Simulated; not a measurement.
# FeGeAg2S4, r2SCAN with spin-orbit coupling: a self-consistent calculation at fixed positions

Program: an electronic-structure code (development build), plane waves with its own PAW datasets. The cell is a known structure type with other elements put in, then strained and with its atoms displaced. It was generated, and needn't be a real material.

## Input

Lengths are in Å, energies in eV and positions fractional. Keys for the starting density, mixing and convergence are left out.

```yaml
crystal:
  lattice:
    - [0.047287, 6.014013, -0.036659]
    - [6.075079, 0.047287, -0.029334]
    - [3.089189, 3.065648, -5.091744]
  atoms:
    - { symbol: Fe, position: [0.001933, 0.064059, 0.977448], spin: 4, spin_axis: [0.00786, 0.99995, -0.0061] }
    - { symbol: Ge, position: [0.50548, 0.468947, 0.00943] }
    - { symbol: Ag, position: [0.240772, 0.720201, 0.509496] }
    - { symbol: Ag, position: [0.724275, 0.203599, 0.52341] }
    - { symbol: S, position: [0.362319, 0.343092, 0.754756] }
    - { symbol: S, position: [0.616088, 0.110377, 0.254622] }
    - { symbol: S, position: [0.878048, 0.887589, 0.732056] }
    - { symbol: S, position: [0.117724, 0.621781, 0.289098] }
kpoints:
  mp_grid: { grid: [4, 4, 4], shift: [0.0, 0.0, 0.5] }
magnetization:
  noncollinear: true
  spin_orbit: true
scf:
  occupations: { method: cold, width: 0.035 }
hamiltonian:
  pseudopotentials: { kind: paw_fr }
  xc: r2scan
basis:
  ecutwfc: 500
```

## Result

- Free energy: -27599.5618 eV per cell, -3449.9452 eV per atom (its zero depends on the PAW datasets)
- Energy extrapolated to zero smearing: -27599.5618 eV per cell
- Valence electrons: 92
- k-points at the start of the run: 64
- Spin: spinor wavefunctions
- Total spin moment of the cell: about (0.0, 4.1, 0.0) μB

Electrons near each atom are the smooth valence density's integral over a sphere (radii in Å: Fe 1.40, Ge 1.40, Ag 1.40, S 1.32). The spheres may overlap, only waves up to 11 Å⁻¹ are summed, and the values aren't ionic charges. The spin moments are the program's own, under a smooth weight round each atom that overlaps its neighbours', so an atom can show some of a neighbour's spin and they needn't add up to the total.

| Atom | Electrons | Spin moment (x, y, z), μB |
|---|---|---|
| Fe 1 | 15.22 | 0.03, 3.38, -0.02 |
| Ge 2 | 12.58 | 0.00, -0.01, 0.00 |
| Ag 3 | 18.27 | 0.00, 0.04, 0.00 |
| Ag 4 | 18.23 | 0.00, 0.04, 0.00 |
| S 5 | 5.49 | 0.00, 0.16, 0.00 |
| S 6 | 5.43 | 0.00, 0.08, 0.00 |
| S 7 | 5.35 | 0.00, 0.02, 0.00 |
| S 8 | 5.29 | 0.00, 0.04, 0.00 |

Long-wave Fourier components of the smooth valence density, as its integral over the cell times exp(-iG·r), in electrons:

| h k l | d, Å | Re | Im |
|---|---|---|---|
| 0 1 1 | 5.231 | 2.64 | -5.69 |
| 1 0 1 | 5.199 | 1.33 | 3.51 |
| 0 1 0 | 5.184 | 3.92 | -7.89 |
| 1 0 0 | 5.140 | 0.64 | -0.33 |
| 0 0 1 | 5.058 | -8.29 | 4.69 |
| 1 1 1 | 4.307 | -5.93 | -11.2 |
| 1 -1 0 | 4.240 | -7.38 | 6.22 |
| 1 1 2 | 3.306 | 48.5 | -9.12 |
| 1 1 0 | 3.253 | 44.2 | 17.6 |
| 1 -1 1 | 3.253 | 46.3 | 8.78 |
| 1 -1 -1 | 3.247 | 48.1 | -11.3 |
| 0 2 1 | 3.037 | 31.2 | 4.71 |
| 2 0 1 | 3.006 | 35.4 | 2.67 |
| 0 1 2 | 2.961 | -0.28 | -2.82 |

This state isn't known to be the ground state.
